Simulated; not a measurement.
# PrS, PBEsol: a self-consistent calculation at fixed positions

Program: an electronic-structure code (development build), plane waves with its own PAW datasets. The cell is a known structure type with other elements put in, then strained and with its atoms displaced. It was generated, and needn't be a real material.

## Input

Lengths are in Å, energies in eV and positions fractional. Keys for the starting density, mixing and convergence are left out.

```yaml
crystal:
  lattice:
    - [0.001065, 2.815231, 2.834042]
    - [2.838981, -0.004327, 2.839434]
    - [2.842614, 2.824256, -0.00796]
  atoms:
    - { symbol: Pr, position: [0.026524, 0.970286, 0.009252] }
    - { symbol: S, position: [0.519198, 0.51342, 0.506255] }
kpoints:
  mp_grid: { grid: [6, 6, 6], shift: [0.0, 0.5, 0.5] }
magnetization:
  spin_polarized: false
scf:
  occupations: { method: methfessel_paxton, width: 0.012 }
  lower_state_search: "off"
hamiltonian:
  pseudopotentials: { kind: paw }
  xc: pbesol
basis:
  ecutwfc: 420
```

## Result

- Free energy: -7730.0987 eV per cell, -3865.0493 eV per atom (its zero depends on the PAW datasets)
- Energy extrapolated to zero smearing: -7730.0987 eV per cell
- Valence electrons: 19
- k-points at the start of the run: 108
- Spin: not polarised

Electrons near each atom are the smooth valence density's integral over a sphere (radii in Å: Pr 1.40, S 1.32). The spheres may overlap, only waves up to 11 Å⁻¹ are summed, and the values aren't ionic charges.

| Atom | Electrons |
|---|---|
| Pr 1 | 10.49 |
| S 2 | 5.46 |

Long-wave Fourier components of the smooth valence density, as its integral over the cell times exp(-iG·r), in electrons:

| h k l | d, Å | Re | Im |
|---|---|---|---|
| 0 0 1 | 3.281 | 3.26 | -0.25 |
| 0 1 0 | 3.275 | 3.16 | 1.44 |
| 1 1 1 | 3.268 | 3.34 | 0.51 |
| 1 0 0 | 3.267 | 3.18 | -0.68 |
| 1 1 0 | 2.841 | 7.46 | -0.38 |
| 0 1 1 | 2.840 | 7.45 | 0.37 |
| 1 0 1 | 2.822 | 7.27 | -1.51 |
| 1 0 -1 | 2.009 | 3.25 | -0.33 |
| 1 2 1 | 2.008 | 3.19 | 0.09 |
| 0 1 -1 | 2.007 | 3.18 | 0.55 |
| 1 1 2 | 2.003 | 3.19 | -0.46 |
| 1 -1 0 | 2.000 | 3.07 | -0.86 |
| 2 1 1 | 1.997 | 3.10 | -0.78 |
| 1 1 -1 | 1.715 | 1.10 | 0.14 |

This state isn't known to be the ground state.
